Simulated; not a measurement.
# Ga2Th, PBE0: a self-consistent calculation at fixed positions

Program: an electronic-structure code (development build), plane waves with its own PAW datasets. The cell is a known structure type with other elements put in, at an estimated volume. It was generated, and needn't be a real material.

## Input

Lengths are in Å, energies in eV and positions fractional. Keys for the starting density, mixing and convergence are left out.

```yaml
crystal:
  lattice:
    - [2.044581, 3.541317, 0.0]
    - [-2.044581, 3.541317, 0.0]
    - [0.0, 0.0, 4.330305]
  atoms:
    - { symbol: Ga, position: [0.3333, 0.3334, 0.5] }
    - { symbol: Ga, position: [0.6666, 0.6667, 0.5] }
    - { symbol: Th, position: [0.0, 0.0, 0.0] }
kpoints:
  mp_grid: { grid: [3, 3, 3], shift: [0, 0, 0] }
magnetization:
  spin_polarized: false
scf:
  occupations: { method: fermi_dirac }
hamiltonian:
  pseudopotentials: { kind: paw }
  xc: pbe0
basis:
  ecutwfc: 420
```

## Result

The hybrid ran on the mesh above. Its free energy and density were then corrected to a 5×5×4 mesh, by adding the change that a PBE run showed between the two meshes.

- Free energy: -20801.5123 eV per cell, -6933.8374 eV per atom (its zero depends on the PAW datasets)
- Valence electrons: 38
- k-points at the start of the run: 8
- Spin: not polarised

Electrons near each atom are the smooth valence density's integral over a sphere (radii in Å: Ga 1.40, Th 1.40). The spheres may overlap, only waves up to 11 Å⁻¹ are summed, and the values aren't ionic charges.

| Atom | Electrons |
|---|---|
| Ga 1 | 12.48 |
| Ga 2 | 12.48 |
| Th 3 | 8.49 |

Long-wave Fourier components of the smooth valence density, as its integral over the cell times exp(-iG·r), in electrons:

| h k l | d, Å | Re | Im |
|---|---|---|---|
| 0 0 1 | 4.330 | -14.8 | 0.00 |
| 0 1 0 | 3.541 | -4.94 | 0.00 |
| 1 0 0 | 3.541 | -4.94 | 0.00 |
| 1 1 0 | 3.541 | -4.93 | 0.00 |
| 0 1 1 | 2.741 | 11.6 | 0.00 |
| 0 1 -1 | 2.741 | 11.6 | 0.00 |
| 1 0 1 | 2.741 | 11.6 | 0.00 |
| 1 0 -1 | 2.741 | 11.6 | 0.00 |
| 1 1 1 | 2.741 | 11.6 | 0.00 |
| 1 1 -1 | 2.741 | 11.6 | 0.00 |
| 0 0 2 | 2.165 | 16.1 | 0.00 |
| 1 -1 0 | 2.045 | 15.2 | 0.01 |
| 1 2 0 | 2.045 | 15.2 | 0.00 |
| 2 1 0 | 2.045 | 15.2 | 0.00 |

This state isn't known to be the ground state.
